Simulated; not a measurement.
# Ga3LaPd2, a composed functional: a self-consistent calculation at fixed positions

Program: an electronic-structure code (development build), plane waves with its own PAW datasets. The cell matches entry 1527127 of the Crystallography Open Database, at 0.992 times its volume per atom.

## Input

Lengths are in Å, energies in eV and positions fractional. Keys for the starting density, mixing and convergence are left out.

```yaml
crystal:
  lattice:
    - [5.4301287, 0.0, 0.0]
    - [-2.71506435, 4.70263049, 0.0]
    - [0.0, 0.0, 4.26502641]
  atoms:
    - { symbol: Ga, position: [0.5, 0.0, 0.5] }
    - { symbol: Ga, position: [0.5, 0.5, 0.5] }
    - { symbol: Ga, position: [0.0, 0.5, 0.5] }
    - { symbol: La, position: [0.0, 0.0, 0.0] }
    - { symbol: Pd, position: [0.3333, 0.6667, 0.0] }
    - { symbol: Pd, position: [0.6666, 0.3333, 0.0] }
kpoints:
  mp_grid: { grid: [4, 4, 4], shift: [0.0, 0.0, 0.5] }
magnetization:
  spin_polarized: false
scf:
  occupations: { method: fermi_dirac }
  lower_state_search: "off"
hamiltonian:
  pseudopotentials: { kind: paw }
  xc: { exchange: r2scan, correlation: pbe }
basis:
  ecutwfc: 500
```

## Result

- Free energy: -31608.3959 eV per cell, -5268.0660 eV per atom (its zero depends on the PAW datasets)
- Energy extrapolated to zero smearing: -31608.3445 eV per cell
- Valence electrons: 86
- k-points at the start of the run: 14
- Spin: not polarised

Electrons near each atom are the smooth valence density's integral over a sphere (radii in Å: Ga 1.40, La 1.40, Pd 1.40). The spheres may overlap, only waves up to 11 Å⁻¹ are summed, and the values aren't ionic charges.

| Atom | Electrons |
|---|---|
| Ga 1 | 12.20 |
| Ga 2 | 12.19 |
| Ga 3 | 12.19 |
| La 4 | 8.13 |
| Pd 5 | 17.50 |
| Pd 6 | 17.50 |

Long-wave Fourier components of the smooth valence density, as its integral over the cell times exp(-iG·r), in electrons:

| h k l | d, Å | Re | Im |
|---|---|---|---|
| 0 1 0 | 4.703 | -19.0 | 0.00 |
| 1 0 0 | 4.703 | -19.0 | 0.00 |
| 1 -1 0 | 4.703 | -19.0 | 0.00 |
| 0 0 1 | 4.265 | 3.27 | 0.00 |
| 0 1 1 | 3.159 | 1.48 | 0.00 |
| 0 1 -1 | 3.159 | 1.48 | 0.00 |
| 1 0 1 | 3.159 | 1.47 | 0.00 |
| 1 0 -1 | 3.159 | 1.47 | 0.00 |
| 1 -1 1 | 3.159 | 1.47 | 0.00 |
| 1 -1 -1 | 3.159 | 1.47 | 0.00 |
| 1 1 0 | 2.715 | 16.0 | 0.01 |
| 1 -2 0 | 2.715 | 16.0 | 0.01 |
| 2 -1 0 | 2.715 | 16.0 | 0.01 |
| 0 2 0 | 2.351 | 16.5 | 0.00 |

This state isn't known to be the ground state.
